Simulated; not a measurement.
# Mn2Cs2C6N6, PBE: a self-consistent calculation at fixed positions

Program: an electronic-structure code (development build), plane waves with its own PAW datasets. The cell is disordered. It was generated, and needn't be a real material.

## Input

Lengths are in Å, energies in eV and positions fractional. Keys for the starting density, mixing and convergence are left out.

```yaml
crystal:
  lattice:
    - [6.512907, 0.041541, 0.849672]
    - [0.285856, 7.124275, 0.340368]
    - [-0.316618, -0.461837, 7.183953]
  atoms:
    - { symbol: Mn, position: [0.886569, 0.228806, 0.652033] }
    - { symbol: Mn, position: [0.986045, 0.973515, 0.238885] }
    - { symbol: Cs, position: [0.514422, 0.860801, 0.576908] }
    - { symbol: Cs, position: [0.50028, 0.216923, 0.094925] }
    - { symbol: C, position: [0.211869, 0.795089, 0.965135] }
    - { symbol: C, position: [0.155739, 0.377645, 0.428395] }
    - { symbol: C, position: [0.561884, 0.377289, 0.520422] }
    - { symbol: C, position: [0.851863, 0.511337, 0.434106] }
    - { symbol: C, position: [0.137704, 0.063835, 0.852887] }
    - { symbol: C, position: [0.28276, 0.345694, 0.693602] }
    - { symbol: "N", position: [0.863642, 0.50927, 0.139597] }
    - { symbol: "N", position: [0.101874, 0.439462, 0.937882] }
    - { symbol: "N", position: [0.631731, 0.720443, 0.138969] }
    - { symbol: "N", position: [0.042866, 0.562873, 0.651107] }
    - { symbol: "N", position: [0.643032, 0.491473, 0.776873] }
    - { symbol: "N", position: [0.933142, 0.792552, 0.821017] }
kpoints:
  mp_grid: { grid: [3, 3, 3], shift: [0.0, 0.5, 0.5] }
magnetization:
  spin_polarized: false
scf:
  occupations: { method: fermi_dirac }
  lower_state_search: "off"
hamiltonian:
  pseudopotentials: { kind: paw }
  xc: pbe
basis:
  ecutwfc: 420
```

## Result

- Free energy: -22891.2052 eV per cell, -1430.7003 eV per atom (its zero depends on the PAW datasets)
- Energy extrapolated to zero smearing: -22890.7330 eV per cell
- Valence electrons: 102
- k-points at the start of the run: 14
- Spin: not polarised

Electrons near each atom are the smooth valence density's integral over a sphere (radii in Å: Mn 1.40, Cs 1.40, C 1.06, N 1.02). The spheres may overlap, only waves up to 11 Å⁻¹ are summed, and the values aren't ionic charges.

| Atom | Electrons |
|---|---|
| Mn 1 | 13.77 |
| Mn 2 | 13.62 |
| Cs 3 | 6.69 |
| Cs 4 | 6.68 |
| C 5 | 2.98 |
| C 6 | 3.05 |
| C 7 | 3.06 |
| C 8 | 3.04 |
| C 9 | 3.04 |
| C 10 | 3.02 |
| N 11 | 4.16 |
| N 12 | 4.15 |
| N 13 | 4.13 |
| N 14 | 4.21 |
| N 15 | 4.20 |
| N 16 | 4.14 |

Long-wave Fourier components of the smooth valence density, as its integral over the cell times exp(-iG·r), in electrons:

| h k l | d, Å | Re | Im |
|---|---|---|---|
| 0 0 1 | 7.178 | -2.59 | 8.51 |
| 0 1 0 | 7.127 | -2.61 | -9.35 |
| 1 0 0 | 6.535 | 22.5 | 10.8 |
| 0 1 -1 | 5.116 | -5.28 | 19.6 |
| 1 0 1 | 5.054 | 0.63 | -5.43 |
| 0 1 1 | 5.001 | 11.8 | -2.88 |
| 1 1 0 | 4.951 | 5.59 | -7.04 |
| 1 -1 0 | 4.692 | 4.42 | -0.22 |
| 1 0 -1 | 4.638 | -1.76 | -6.59 |
| 1 1 1 | 4.173 | 4.49 | 5.07 |
| 1 -1 1 | 4.073 | -1.50 | -26.0 |
| 1 1 -1 | 3.985 | -7.21 | 7.60 |
| 1 -1 -1 | 3.796 | 14.2 | 1.36 |
| 0 0 2 | 3.589 | -11.1 | -18.2 |

This state isn't known to be the ground state.
